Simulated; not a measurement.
# Pb2Tl4Hf2S7, PBE: a self-consistent calculation at fixed positions

Program: an electronic-structure code (development build), plane waves with its own PAW datasets. The cell is a crystal's, with a point defect. It was generated, and needn't be a real material.

## Input

Lengths are in Å, energies in eV and positions fractional. Keys for the starting density, mixing and convergence are left out.

```yaml
crystal:
  lattice:
    - [-0.184055, 8.161818, 0.070445]
    - [8.004064, -4.254145, -0.10466]
    - [2.323823, -0.104409, -6.395079]
  atoms:
    - { symbol: Pb, position: [0.579012, 0.005836, 0.734461] }
    - { symbol: Pb, position: [0.368723, 0.978503, 0.270784] }
    - { symbol: Tl, position: [0.616824, 0.494136, 0.755437] }
    - { symbol: Tl, position: [0.148706, 0.496229, 0.704594] }
    - { symbol: Tl, position: [0.41953, 0.552946, 0.152297] }
    - { symbol: Tl, position: [0.825882, 0.468977, 0.240847] }
    - { symbol: Hf, position: [0.103994, 0.019782, 0.701905] }
    - { symbol: Hf, position: [0.883551, 0.998687, 0.283442] }
    - { symbol: S, position: [0.176082, 0.192053, 0.004281] }
    - { symbol: S, position: [0.786965, 0.788326, 0.961125] }
    - { symbol: S, position: [0.995532, 0.20745, 0.483896] }
    - { symbol: S, position: [0.405146, 0.151909, 0.549997] }
    - { symbol: S, position: [0.263587, 0.769032, 0.927177] }
    - { symbol: S, position: [0.557206, 0.741871, 0.520534] }
    - { symbol: S, position: [0.784604, 0.218776, 0.042703] }
kpoints:
  mp_grid: { grid: [3, 3, 3], shift: [0.0, 0.0, 0.5] }
magnetization:
  spin_polarized: false
scf:
  occupations: { method: fermi_dirac }
  lower_state_search: "off"
hamiltonian:
  pseudopotentials: { kind: paw }
  xc: pbe
basis:
  ecutwfc: 420
```

## Result

- Free energy: -107353.7788 eV per cell, -7156.9186 eV per atom (its zero depends on the PAW datasets)
- Energy extrapolated to zero smearing: -107353.7241 eV per cell
- Valence electrons: 174
- k-points at the start of the run: 14
- Spin: not polarised

Electrons near each atom are the smooth valence density's integral over a sphere (radii in Å: Pb 1.40, Tl 1.40, Hf 1.40, S 1.32). The spheres may overlap, only waves up to 11 Å⁻¹ are summed, and the values aren't ionic charges.

| Atom | Electrons |
|---|---|
| Pb 1 | 12.09 |
| Pb 2 | 11.83 |
| Tl 3 | 11.23 |
| Tl 4 | 11.18 |
| Tl 5 | 11.22 |
| Tl 6 | 11.16 |
| Hf 7 | 24.03 |
| Hf 8 | 23.79 |
| S 9 | 5.28 |
| S 10 | 5.30 |
| S 11 | 5.45 |
| S 12 | 5.62 |
| S 13 | 5.32 |
| S 14 | 5.32 |
| S 15 | 5.24 |

Long-wave Fourier components of the smooth valence density, as its integral over the cell times exp(-iG·r), in electrons:

| h k l | d, Å | Re | Im |
|---|---|---|---|
| 0 1 0 | 7.409 | 36.1 | -4.59 |
| 1 -1 0 | 7.255 | 23.8 | 9.55 |
| 1 0 0 | 7.039 | 11.5 | 0.71 |
| 0 0 1 | 6.374 | -5.66 | 4.81 |
| 0 1 1 | 5.971 | -15.8 | 4.29 |
| 1 -1 -1 | 5.301 | -16.2 | -3.28 |
| 1 0 1 | 5.127 | 16.0 | -0.17 |
| 1 0 -1 | 4.404 | -28.0 | 5.48 |
| 1 -1 1 | 4.400 | 8.49 | 2.96 |
| 1 -2 0 | 4.294 | 22.0 | -0.74 |
| 1 -2 -1 | 4.224 | -25.4 | 1.08 |
| 0 1 -1 | 4.166 | -17.0 | 6.43 |
| 1 1 0 | 4.159 | 21.6 | -17.5 |
| 2 -1 0 | 4.077 | 16.8 | 9.10 |

This state isn't known to be the ground state.
